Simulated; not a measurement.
# Ge2Mn6C2, PBE: a self-consistent calculation at fixed positions

Program: an electronic-structure code (development build), plane waves with its own PAW datasets. The cell matches entry 1534293 of the Crystallography Open Database, at 1.032 times its volume per atom.

## Input

Lengths are in Å, energies in eV and positions fractional. Keys for the starting density, mixing and convergence are left out.

```yaml
crystal:
  lattice:
    - [0.0, 5.436386, 0.0]
    - [5.436386, 0.0, 0.0]
    - [2.718193, 2.718193, -4.076279]
  atoms:
    - { symbol: Ge, position: [0.75, 0.25, 0.5] }
    - { symbol: Ge, position: [0.25, 0.75, 0.5] }
    - { symbol: Mn, position: [0.7, 0.2, 0.0] }
    - { symbol: Mn, position: [0.2, 0.3, 0.0] }
    - { symbol: Mn, position: [0.3, 0.8, 0.0] }
    - { symbol: Mn, position: [0.8, 0.7, 0.0] }
    - { symbol: C, position: [0.0, 0.0, 0.0] }
    - { symbol: C, position: [0.5, 0.5, 0.0] }
    - { symbol: Mn, position: [0.25, 0.25, 0.5] }
    - { symbol: Mn, position: [0.75, 0.75, 0.5] }
kpoints:
  mp_grid: { grid: [4, 4, 5], shift: [0.0, 0.0, 0.5] }
magnetization:
  spin_polarized: false
scf:
  occupations: { method: fermi_dirac }
  lower_state_search: "off"
hamiltonian:
  pseudopotentials: { kind: paw }
  xc: pbe
basis:
  ecutwfc: 420
```

## Result

- Free energy: -32484.3588 eV per cell, -3248.4359 eV per atom (its zero depends on the PAW datasets)
- Energy extrapolated to zero smearing: -32484.0585 eV per cell
- Valence electrons: 126
- k-points at the start of the run: 27
- Spin: not polarised

Electrons near each atom are the smooth valence density's integral over a sphere (radii in Å: Ge 1.40, Mn 1.40, C 1.06). The spheres may overlap, only waves up to 11 Å⁻¹ are summed, and the values aren't ionic charges.

| Atom | Electrons |
|---|---|
| Ge 1 | 13.08 |
| Ge 2 | 13.08 |
| Mn 3 | 15.02 |
| Mn 4 | 15.02 |
| Mn 5 | 15.02 |
| Mn 6 | 15.02 |
| C 7 | 4.14 |
| C 8 | 4.14 |
| Mn 9 | 14.77 |
| Mn 10 | 14.77 |

Long-wave Fourier components of the smooth valence density, as its integral over the cell times exp(-iG·r), in electrons:

| h k l | d, Å | Re | Im |
|---|---|---|---|
| 0 0 1 | 4.076 | 7.86 | 0.00 |
| 1 1 1 | 3.844 | 3.06 | 0.00 |
| 1 -1 0 | 3.844 | 3.06 | 0.00 |
| 1 1 0 | 2.797 | -0.86 | 0.00 |
| 1 1 2 | 2.797 | -0.86 | 0.00 |
| 1 -1 1 | 2.797 | -0.86 | 0.00 |
| 1 -1 -1 | 2.797 | -0.86 | 0.00 |
| 0 2 1 | 2.718 | 10.3 | 0.00 |
| 2 0 1 | 2.718 | 10.3 | 0.00 |
| 1 2 1 | 2.330 | 19.3 | 0.00 |
| 1 2 2 | 2.330 | 19.3 | 0.00 |
| 1 -2 0 | 2.330 | -19.3 | 0.00 |
| 1 -2 -1 | 2.330 | -19.3 | 0.00 |
| 2 1 1 | 2.330 | -19.3 | 0.00 |

This state isn't known to be the ground state.
